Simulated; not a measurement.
# In2N2, r2SCAN: a self-consistent calculation at fixed positions

Program: an electronic-structure code (development build), plane waves with its own PAW datasets. The cell matches entry 1010169 of the Crystallography Open Database, at 1.005 times its volume per atom.

## Input

Lengths are in Å, energies in eV and positions fractional. Keys for the starting density, mixing and convergence are left out.

```yaml
crystal:
  lattice:
    - [3.53933, 0.0, 0.0]
    - [-1.769665, 3.065152, 0.0]
    - [0.0, 0.0, 5.703201]
  atoms:
    - { symbol: In, position: [0.3333, 0.6667, 0.0] }
    - { symbol: In, position: [0.6666, 0.3333, 0.5] }
    - { symbol: "N", position: [0.3333, 0.6667, 0.375] }
    - { symbol: "N", position: [0.6666, 0.3333, 0.875] }
kpoints:
  mp_grid: { grid: [6, 6, 3], shift: [0.0, 0.0, 0.5] }
magnetization:
  spin_polarized: false
scf:
  occupations: { method: fermi_dirac, width: 0.0929 }
  lower_state_search: "off"
hamiltonian:
  pseudopotentials: { kind: paw }
  xc: r2scan
basis:
  ecutwfc: 500
```

## Result

- Free energy: -11993.6518 eV per cell, -2998.4130 eV per atom (its zero depends on the PAW datasets)
- Energy extrapolated to zero smearing: -11993.6517 eV per cell
- Valence electrons: 36
- k-points at the start of the run: 26
- Spin: not polarised

Electrons near each atom are the smooth valence density's integral over a sphere (radii in Å: In 1.40, N 1.02). The spheres may overlap, only waves up to 11 Å⁻¹ are summed, and the values aren't ionic charges.

| Atom | Electrons |
|---|---|
| In 1 | 11.70 |
| In 2 | 11.70 |
| N 3 | 4.89 |
| N 4 | 4.89 |

Long-wave Fourier components of the smooth valence density, as its integral over the cell times exp(-iG·r), in electrons:

| h k l | d, Å | Re | Im |
|---|---|---|---|
| 0 1 0 | 3.065 | -11.3 | 0.00 |
| 1 0 0 | 3.065 | -11.3 | 0.00 |
| 1 -1 0 | 3.065 | -11.3 | 0.00 |
| 0 0 2 | 2.852 | 14.4 | 6.79 |
| 0 1 1 | 2.700 | 3.91 | 8.00 |
| 0 1 -1 | 2.700 | -3.91 | 8.00 |
| 1 0 1 | 2.700 | -3.91 | -8.00 |
| 1 0 -1 | 2.700 | 3.91 | -7.99 |
| 1 -1 1 | 2.700 | 3.91 | 8.00 |
| 1 -1 -1 | 2.700 | -3.91 | 7.99 |
| 0 1 2 | 2.088 | -5.16 | -2.17 |
| 0 1 -2 | 2.088 | -5.16 | 2.17 |
| 1 0 2 | 2.088 | -5.16 | -2.17 |
| 1 0 -2 | 2.088 | -5.16 | 2.17 |

This state isn't known to be the ground state.
